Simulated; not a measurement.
# C2H2, a composed functional: a self-consistent calculation at fixed positions

Program: an electronic-structure code (development build), plane waves with its own PAW datasets. The system is an isolated atom, molecule or cluster in a periodic box.

## Input

Lengths are in Å, energies in eV and positions fractional. Keys for the starting density, mixing and convergence are left out.

```yaml
crystal:
  lattice:
    - [10.627746, 0.0, 0.0]
    - [0.0, 8.534937, 0.0]
    - [0.0, 0.0, 10.35555]
  atoms:
    - { symbol: C, position: [0.537700023, 0.49520311, 0.463319807] }
    - { symbol: C, position: [0.457701476, 0.48361688, 0.543110995] }
    - { symbol: H, position: [0.614003849, 0.519355648, 0.39614209] }
    - { symbol: H, position: [0.385996151, 0.480644352, 0.60385791] }
kpoints:
  mp_grid: { grid: [1, 1, 1], shift: [0.0, 0.0, 0.0] }
magnetization:
  spin_polarized: false
scf:
  occupations: { method: fermi_dirac }
  lower_state_search: "off"
hamiltonian:
  pseudopotentials: { kind: paw }
  xc: { exchange: r2scan, correlation: pbe }
basis:
  ecutwfc: 500
```

## Result

- Free energy: -532.9554 eV per cell, -133.2388 eV per atom (its zero depends on the PAW datasets)
- Energy extrapolated to zero smearing: -532.9554 eV per cell
- Valence electrons: 10
- k-points at the start of the run: 1
- Spin: not polarised

Electrons near each atom are the smooth valence density's integral over a sphere (radii in Å: C 1.06, H 0.66). The spheres may overlap, only waves up to 11 Å⁻¹ are summed, and the values aren't ionic charges.

| Atom | Electrons |
|---|---|
| C 1 | 4.53 |
| C 2 | 4.64 |
| H 3 | 0.83 |
| H 4 | 0.98 |

Long-wave Fourier components of the smooth valence density, as its integral over the cell times exp(-iG·r), in electrons:

| h k l | d, Å | Re | Im |
|---|---|---|---|
| 1 0 0 | 10.628 | -8.94 | -0.11 |
| 0 0 1 | 10.355 | -8.97 | 0.16 |
| 0 1 0 | 8.535 | -9.26 | -0.52 |
| 1 0 1 | 7.417 | 9.08 | -0.04 |
| 1 0 -1 | 7.417 | 7.04 | 0.24 |
| 1 1 0 | 6.655 | 8.10 | 0.58 |
| 1 -1 0 | 6.655 | 8.46 | -0.37 |
| 0 1 1 | 6.586 | 8.49 | 0.33 |
| 0 1 -1 | 6.586 | 8.14 | 0.62 |
| 1 1 1 | 5.598 | -8.43 | -0.43 |
| 1 1 -1 | 5.598 | -6.21 | -0.62 |
| 1 -1 1 | 5.598 | -8.44 | 0.51 |
| 1 -1 -1 | 5.598 | -6.81 | 0.19 |
| 2 0 0 | 5.314 | 6.32 | 0.18 |

This state isn't known to be the ground state.
